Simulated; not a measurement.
# La3Ga, r2SCAN: a self-consistent calculation at fixed positions

Program: an electronic-structure code (development build), plane waves with its own PAW datasets. The cell is a known structure type with other elements put in, then strained and with its atoms displaced. It was generated, and needn't be a real material.

## Input

Lengths are in Å, energies in eV and positions fractional. Keys for the starting density, mixing and convergence are left out.

```yaml
crystal:
  lattice:
    - [5.020312, -0.015347, 0.038645]
    - [-0.015347, 4.787801, -0.154042]
    - [0.038645, -0.154042, 4.989261]
  atoms:
    - { symbol: La, position: [0.997918, 0.476186, 0.485321] }
    - { symbol: La, position: [0.502025, 0.983399, 0.520027] }
    - { symbol: La, position: [0.463222, 0.501844, 0.044935] }
    - { symbol: Ga, position: [0.023357, 0.035375, 0.985954] }
kpoints:
  mp_grid: { grid: [4, 4, 4], shift: [0.5, 0.5, 0.0] }
magnetization:
  spin_polarized: false
scf:
  occupations: { method: gaussian, width: 0.0247 }
  lower_state_search: "off"
hamiltonian:
  pseudopotentials: { kind: paw }
  xc: r2scan
basis:
  ecutwfc: 500
```

## Result

- Free energy: -22585.2918 eV per cell, -5646.3230 eV per atom (its zero depends on the PAW datasets)
- Energy extrapolated to zero smearing: -22585.2912 eV per cell
- Valence electrons: 46
- k-points at the start of the run: 32
- Spin: not polarised

Electrons near each atom are the smooth valence density's integral over a sphere (radii in Å: La 1.40, Ga 1.40). The spheres may overlap, only waves up to 11 Å⁻¹ are summed, and the values aren't ionic charges.

| Atom | Electrons |
|---|---|
| La 1 | 8.33 |
| La 2 | 8.34 |
| La 3 | 8.36 |
| Ga 4 | 11.95 |

Long-wave Fourier components of the smooth valence density, as its integral over the cell times exp(-iG·r), in electrons:

| h k l | d, Å | Re | Im |
|---|---|---|---|
| 1 0 0 | 5.020 | 4.01 | -3.20 |
| 0 0 1 | 4.981 | 3.71 | -0.81 |
| 0 1 0 | 4.781 | 3.82 | -2.72 |
| 0 1 -1 | 3.563 | 4.72 | -5.32 |
| 1 0 1 | 3.563 | 4.85 | -1.55 |
| 1 0 -1 | 3.509 | 5.32 | -3.80 |
| 1 -1 0 | 3.471 | 4.86 | 3.20 |
| 1 1 0 | 3.452 | 4.28 | -3.71 |
| 0 1 1 | 3.346 | 5.01 | 1.28 |
| 1 -1 1 | 2.926 | 20.1 | 0.25 |
| 1 1 -1 | 2.885 | 18.4 | -1.10 |
| 1 1 1 | 2.792 | 18.5 | -1.91 |
| 1 -1 -1 | 2.776 | 18.3 | 0.85 |
| 2 0 0 | 2.510 | 15.8 | -1.10 |

This state isn't known to be the ground state.
